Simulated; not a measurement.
# Rb4Cd2Sb2, r2SCAN: a self-consistent calculation at fixed positions

Program: an electronic-structure code (development build), plane waves with its own PAW datasets. The cell is a known structure type with other elements put in, at an estimated volume. It was generated, and needn't be a real material.

## Input

Lengths are in Å, energies in eV and positions fractional. Keys for the starting density, mixing and convergence are left out.

```yaml
crystal:
  lattice:
    - [5.48481, 4.355275, 0.0]
    - [5.48481, -4.355275, 0.0]
    - [0.0, 0.0, -6.598583]
  atoms:
    - { symbol: Rb, position: [0.6822, 0.9744, 0.76] }
    - { symbol: Rb, position: [0.3178, 0.0256, 0.26] }
    - { symbol: Rb, position: [0.9744, 0.6822, 0.24] }
    - { symbol: Rb, position: [0.0256, 0.3178, 0.74] }
    - { symbol: Cd, position: [0.5023, 0.5023, 0.0] }
    - { symbol: Cd, position: [0.4977, 0.4977, 0.5] }
    - { symbol: Sb, position: [0.237, 0.763, 0.75] }
    - { symbol: Sb, position: [0.763, 0.237, 0.25] }
kpoints:
  mp_grid: { grid: [3, 3, 3], shift: [0.5, 0.5, 0.0] }
magnetization:
  spin_polarized: false
scf:
  occupations: { method: methfessel_paxton, width: 0.1451 }
  lower_state_search: "off"
hamiltonian:
  pseudopotentials: { kind: paw }
  xc: r2scan
basis:
  ecutwfc: 500
```

## Result

- Free energy: -42649.2903 eV per cell, -5331.1613 eV per atom (its zero depends on the PAW datasets)
- Energy extrapolated to zero smearing: -42649.2931 eV per cell
- Valence electrons: 106
- k-points at the start of the run: 8
- Spin: not polarised

Electrons near each atom are the smooth valence density's integral over a sphere (radii in Å: Rb 1.40, Cd 1.40, Sb 1.40). The spheres may overlap, only waves up to 11 Å⁻¹ are summed, and the values aren't ionic charges.

| Atom | Electrons |
|---|---|
| Rb 1 | 7.47 |
| Rb 2 | 7.47 |
| Rb 3 | 7.47 |
| Rb 4 | 7.47 |
| Cd 5 | 18.71 |
| Cd 6 | 18.71 |
| Sb 7 | 13.12 |
| Sb 8 | 13.12 |

Long-wave Fourier components of the smooth valence density, as its integral over the cell times exp(-iG·r), in electrons:

| h k l | d, Å | Re | Im |
|---|---|---|---|
| 0 1 0 | 6.822 | -25.9 | 0.00 |
| 1 0 0 | 6.822 | -25.9 | 0.00 |
| 1 1 0 | 5.485 | 45.6 | 0.00 |
| 0 1 1 | 4.743 | -14.5 | 1.33 |
| 0 1 -1 | 4.743 | 14.5 | 1.33 |
| 1 0 1 | 4.743 | 14.5 | 1.33 |
| 1 0 -1 | 4.743 | -14.5 | 1.33 |
| 1 -1 0 | 4.355 | 3.56 | 0.00 |
| 1 1 1 | 4.218 | 0.00 | 0.26 |
| 1 1 -1 | 4.218 | 0.00 | 0.26 |
| 1 -1 1 | 3.635 | -16.3 | 0.00 |
| 1 -1 -1 | 3.635 | 16.3 | 0.00 |
| 0 2 0 | 3.411 | 12.6 | 0.00 |
| 2 0 0 | 3.411 | 12.6 | 0.00 |

This state isn't known to be the ground state.
